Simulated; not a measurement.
# Au3Se3As, r2SCAN: a self-consistent calculation at fixed positions

Program: an electronic-structure code (development build), plane waves with its own PAW datasets. The cell is a known structure type with other elements put in, at an estimated volume. It was generated, and needn't be a real material.

## Input

Lengths are in Å, energies in eV and positions fractional. Keys for the starting density, mixing and convergence are left out.

```yaml
crystal:
  lattice:
    - [4.670182, 2.696327, 2.237779]
    - [-4.670182, 2.696327, 2.237779]
    - [0.0, -5.392664, 2.237779]
  atoms:
    - { symbol: Au, position: [0.2052, 0.2052, 0.5896] }
    - { symbol: Au, position: [0.5896, 0.2052, 0.2052] }
    - { symbol: Au, position: [0.2052, 0.5896, 0.2052] }
    - { symbol: Se, position: [0.6532, 0.6532, 0.0376] }
    - { symbol: Se, position: [0.0376, 0.6532, 0.6532] }
    - { symbol: Se, position: [0.6532, 0.0376, 0.6532] }
    - { symbol: As, position: [0.745, 0.745, 0.745] }
kpoints:
  mp_grid: { grid: [4, 4, 4], shift: [0.0, 0.0, 0.0] }
magnetization:
  spin_polarized: false
scf:
  occupations: { method: fermi_dirac }
  lower_state_search: "off"
hamiltonian:
  pseudopotentials: { kind: paw }
  xc: r2scan
basis:
  ecutwfc: 500
```

## Result

- Free energy: -60783.1231 eV per cell, -8683.3033 eV per atom (its zero depends on the PAW datasets)
- Energy extrapolated to zero smearing: -60783.0802 eV per cell
- Valence electrons: 120
- k-points at the start of the run: 13
- Spin: not polarised

Electrons near each atom are the smooth valence density's integral over a sphere (radii in Å: Au 1.40, Se 1.40, As 1.40). The spheres may overlap, only waves up to 11 Å⁻¹ are summed, and the values aren't ionic charges.

| Atom | Electrons |
|---|---|
| Au 1 | 17.58 |
| Au 2 | 17.58 |
| Au 3 | 17.58 |
| Se 4 | 15.20 |
| Se 5 | 15.20 |
| Se 6 | 15.20 |
| As 7 | 15.01 |

Long-wave Fourier components of the smooth valence density, as its integral over the cell times exp(-iG·r), in electrons:

| h k l | d, Å | Re | Im |
|---|---|---|---|
| 0 0 1 | 5.166 | -7.34 | 9.91 |
| 0 1 0 | 5.166 | -7.34 | 9.91 |
| 1 0 0 | 5.166 | -7.34 | 9.91 |
| 0 1 -1 | 4.670 | -1.90 | 0.00 |
| 1 0 -1 | 4.670 | -1.90 | 0.00 |
| 1 -1 0 | 4.670 | -1.90 | 0.00 |
| 1 1 -1 | 3.464 | 4.63 | 19.5 |
| 1 -1 1 | 3.464 | 4.63 | 19.5 |
| 1 -1 -1 | 3.464 | 4.63 | -19.5 |
| 0 1 1 | 3.100 | -25.6 | 26.4 |
| 1 0 1 | 3.100 | -25.6 | 26.4 |
| 1 1 0 | 3.100 | -25.6 | 26.4 |
| 0 1 -2 | 2.782 | 2.04 | -3.86 |
| 0 2 -1 | 2.782 | 2.04 | 3.86 |

This state isn't known to be the ground state.
